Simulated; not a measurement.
# NiV2Se4, B3LYP: a self-consistent calculation at fixed positions

Program: an electronic-structure code (development build), plane waves with its own PAW datasets. The cell matches entry 4344328 of the Crystallography Open Database, at 0.977 times its volume per atom.

## Input

Lengths are in Å, energies in eV and positions fractional. Keys for the starting density, mixing and convergence are left out.

```yaml
crystal:
  lattice:
    - [0.0, 3.41026, 0.0]
    - [6.419168, -1.70513, 0.0]
    - [2.747745, 0.0, -5.439608]
  atoms:
    - { symbol: Ni, position: [0.0, 0.0, 0.0] }
    - { symbol: V, position: [0.7408, 0.4816, 0.3049] }
    - { symbol: V, position: [0.2592, 0.5184, 0.6951] }
    - { symbol: Se, position: [0.6375, 0.275, 0.027] }
    - { symbol: Se, position: [0.3625, 0.725, 0.973] }
    - { symbol: Se, position: [0.1108, 0.2216, 0.5512] }
    - { symbol: Se, position: [0.8892, 0.7784, 0.4488] }
kpoints:
  mp_grid: { grid: [4, 2, 2], shift: [0, 0, 0] }
magnetization:
  spin_polarized: false
scf:
  occupations: { method: fermi_dirac }
hamiltonian:
  pseudopotentials: { kind: paw }
  xc: b3lyp
basis:
  ecutwfc: 420
```

## Result

The hybrid ran on the mesh above. Its free energy and density were then corrected to a 6×3×4 mesh, by adding the change that a BLYP run showed between the two meshes.

- Free energy: -33600.2857 eV per cell, -4800.0408 eV per atom (its zero depends on the PAW datasets)
- Valence electrons: 108
- k-points at the start of the run: 12
- Spin: not polarised

Electrons near each atom are the smooth valence density's integral over a sphere (radii in Å: Ni 1.38, V 1.40, Se 1.40). The spheres may overlap, only waves up to 11 Å⁻¹ are summed, and the values aren't ionic charges.

| Atom | Electrons |
|---|---|
| Ni 1 | 17.72 |
| V 2 | 12.45 |
| V 3 | 12.45 |
| Se 4 | 15.20 |
| Se 5 | 15.20 |
| Se 6 | 15.33 |
| Se 7 | 15.33 |

Long-wave Fourier components of the smooth valence density, as its integral over the cell times exp(-iG·r), in electrons:

| h k l | d, Å | Re | Im |
|---|---|---|---|
| 0 1 0 | 5.730 | -5.27 | 0.00 |
| 0 0 1 | 5.440 | 9.83 | 0.00 |
| 0 1 1 | 5.321 | 16.4 | 0.00 |
| 0 1 -1 | 3.276 | 11.4 | 0.00 |
| 1 0 0 | 3.269 | 15.8 | 0.00 |
| 1 -1 0 | 3.269 | 15.8 | 0.00 |
| 0 2 1 | 3.198 | 14.6 | 0.00 |
| 0 1 2 | 3.046 | 7.47 | 0.00 |
| 1 0 1 | 2.976 | 6.99 | 0.00 |
| 1 -1 -1 | 2.976 | 6.99 | 0.00 |
| 0 2 0 | 2.865 | -10.9 | 0.00 |
| 0 0 2 | 2.720 | 36.7 | 0.00 |
| 0 2 2 | 2.660 | -35.8 | 0.00 |
| 1 0 -1 | 2.655 | -35.1 | 0.00 |

This state isn't known to be the ground state.
